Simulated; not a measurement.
# NaRhRb2F5Cl, a composed functional: a self-consistent calculation at fixed positions

Program: an electronic-structure code (development build), plane waves with its own PAW datasets. The cell is a crystal's, with a point defect. It was generated, and needn't be a real material.

## Input

Lengths are in Å, energies in eV and positions fractional. Keys for the starting density, mixing and convergence are left out.

```yaml
crystal:
  lattice:
    - [0.017484, 4.290923, 4.251295]
    - [4.222546, 0.034934, 4.233845]
    - [4.302928, 4.353855, -0.045448]
  atoms:
    - { symbol: Na, position: [0.504983, 0.494798, 0.510626] }
    - { symbol: Rh, position: [0.007943, 0.002397, 0.006597] }
    - { symbol: Rb, position: [0.250555, 0.257485, 0.248295] }
    - { symbol: Rb, position: [0.767775, 0.734011, 0.746839] }
    - { symbol: F, position: [0.777707, 0.236414, 0.226643] }
    - { symbol: F, position: [0.257501, 0.739356, 0.227998] }
    - { symbol: F, position: [0.258825, 0.763054, 0.757508] }
    - { symbol: Cl, position: [0.747522, 0.247819, 0.772853] }
    - { symbol: F, position: [0.226248, 0.249924, 0.751189] }
    - { symbol: F, position: [0.767891, 0.762538, 0.235223] }
kpoints:
  mp_grid: { grid: [4, 4, 4], shift: [0.0, 0.0, 0.0] }
magnetization:
  spin_polarized: false
scf:
  occupations: { method: fermi_dirac }
  lower_state_search: "off"
hamiltonian:
  pseudopotentials: { kind: paw }
  xc: { exchange: { pbe: 0.13, rpw86: 0.87 }, correlation: pbe }
basis:
  ecutwfc: 420
```

## Result

- Free energy: -19705.4202 eV per cell, -1970.5420 eV per atom (its zero depends on the PAW datasets)
- Energy extrapolated to zero smearing: -19705.4201 eV per cell
- Valence electrons: 86
- k-points at the start of the run: 36
- Spin: not polarised

Electrons near each atom are the smooth valence density's integral over a sphere (radii in Å: Na 1.40, Rh 1.40, Rb 1.40, F 0.96, Cl 1.28). The spheres may overlap, only waves up to 11 Å⁻¹ are summed, and the values aren't ionic charges.

| Atom | Electrons |
|---|---|
| Na 1 | 8.69 |
| Rh 2 | 16.66 |
| Rb 3 | 7.48 |
| Rb 4 | 7.49 |
| F 5 | 6.72 |
| F 6 | 6.70 |
| F 7 | 6.69 |
| Cl 8 | 6.55 |
| F 9 | 6.70 |
| F 10 | 6.69 |

Long-wave Fourier components of the smooth valence density, as its integral over the cell times exp(-iG·r), in electrons:

| h k l | d, Å | Re | Im |
|---|---|---|---|
| 0 0 1 | 5.008 | 9.68 | -0.92 |
| 1 1 1 | 4.938 | 11.1 | -1.94 |
| 1 0 0 | 4.912 | 8.81 | -1.55 |
| 0 1 0 | 4.884 | 6.34 | 0.54 |
| 1 0 1 | 4.304 | 22.4 | -1.38 |
| 1 1 0 | 4.265 | 20.1 | -1.37 |
| 0 1 1 | 4.253 | 20.1 | -1.44 |
| 1 1 2 | 3.060 | 17.1 | -2.26 |
| 0 1 -1 | 3.039 | 16.7 | 1.19 |
| 1 0 -1 | 3.034 | 13.1 | 1.14 |
| 2 1 1 | 3.020 | 16.5 | -5.51 |
| 1 -1 0 | 2.991 | 16.4 | 1.09 |
| 1 2 1 | 2.990 | 12.6 | 0.32 |
| 1 0 2 | 2.615 | 1.89 | 1.98 |

This state isn't known to be the ground state.
